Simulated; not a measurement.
# F6BaPb, PBE: a self-consistent calculation at fixed positions

Program: an electronic-structure code (development build), plane waves with its own PAW datasets. The cell is strained, with displaced atoms. It was generated, and needn't be a real material.

## Input

Lengths are in Å, energies in eV and positions fractional. Keys for the starting density, mixing and convergence are left out.

```yaml
crystal:
  lattice:
    - [4.797689, -0.025805, 0.027349]
    - [-0.596181, 4.803058, -0.032509]
    - [-0.540194, -0.673802, 4.807584]
  atoms:
    - { symbol: F, position: [0.276241, 0.272444, 0.87137] }
    - { symbol: F, position: [0.881396, 0.261424, 0.273947] }
    - { symbol: F, position: [0.273251, 0.850131, 0.27447] }
    - { symbol: F, position: [0.727227, 0.746766, 0.152964] }
    - { symbol: F, position: [0.725646, 0.115016, 0.719813] }
    - { symbol: F, position: [0.128107, 0.727612, 0.706] }
    - { symbol: Ba, position: [0.489819, 0.483647, 0.487793] }
    - { symbol: Pb, position: [0.991707, 0.987051, 0.009991] }
kpoints:
  mp_grid: { grid: [4, 4, 4], shift: [0.5, 0.0, 0.0] }
magnetization:
  spin_polarized: false
scf:
  occupations: { method: gaussian, width: 0.0171 }
  lower_state_search: "off"
hamiltonian:
  pseudopotentials: { kind: paw }
  xc: pbe
basis:
  ecutwfc: 420
```

## Result

- Free energy: -22708.2647 eV per cell, -2838.5331 eV per atom (its zero depends on the PAW datasets)
- Energy extrapolated to zero smearing: -22708.2647 eV per cell
- Valence electrons: 66
- k-points at the start of the run: 32
- Spin: not polarised

Electrons near each atom are the smooth valence density's integral over a sphere (radii in Å: F 0.96, Ba 1.40, Pb 1.40). The spheres may overlap, only waves up to 11 Å⁻¹ are summed, and the values aren't ionic charges.

| Atom | Electrons |
|---|---|
| F 1 | 6.74 |
| F 2 | 6.81 |
| F 3 | 6.76 |
| F 4 | 6.83 |
| F 5 | 6.74 |
| F 6 | 6.74 |
| Ba 7 | 7.42 |
| Pb 8 | 12.94 |

Long-wave Fourier components of the smooth valence density, as the integral over the cell of the density times exp(-iG·r), in electrons:

| h k l | d, Å | Re | Im |
|---|---|---|---|
| 0 0 1 | 4.806 | 7.29 | -1.91 |
| 0 1 0 | 4.749 | 10.3 | 1.14 |
| 1 0 0 | 4.722 | 9.38 | -0.17 |
| 0 1 -1 | 3.654 | 5.21 | -0.09 |
| 1 -1 0 | 3.619 | 6.02 | 1.79 |
| 1 0 -1 | 3.597 | 4.85 | 0.96 |
| 1 0 1 | 3.179 | 14.4 | -0.25 |
| 0 1 1 | 3.157 | 15.8 | -0.43 |
| 1 1 0 | 3.131 | 14.5 | 3.28 |
| 1 -1 1 | 2.914 | 15.4 | -0.62 |
| 1 -1 -1 | 2.869 | 12.5 | 1.11 |
| 1 1 -1 | 2.866 | 12.9 | 1.34 |
| 1 1 1 | 2.433 | -20.7 | -0.66 |
| 0 0 2 | 2.403 | -11.6 | -1.55 |

This state isn't known to be the ground state.
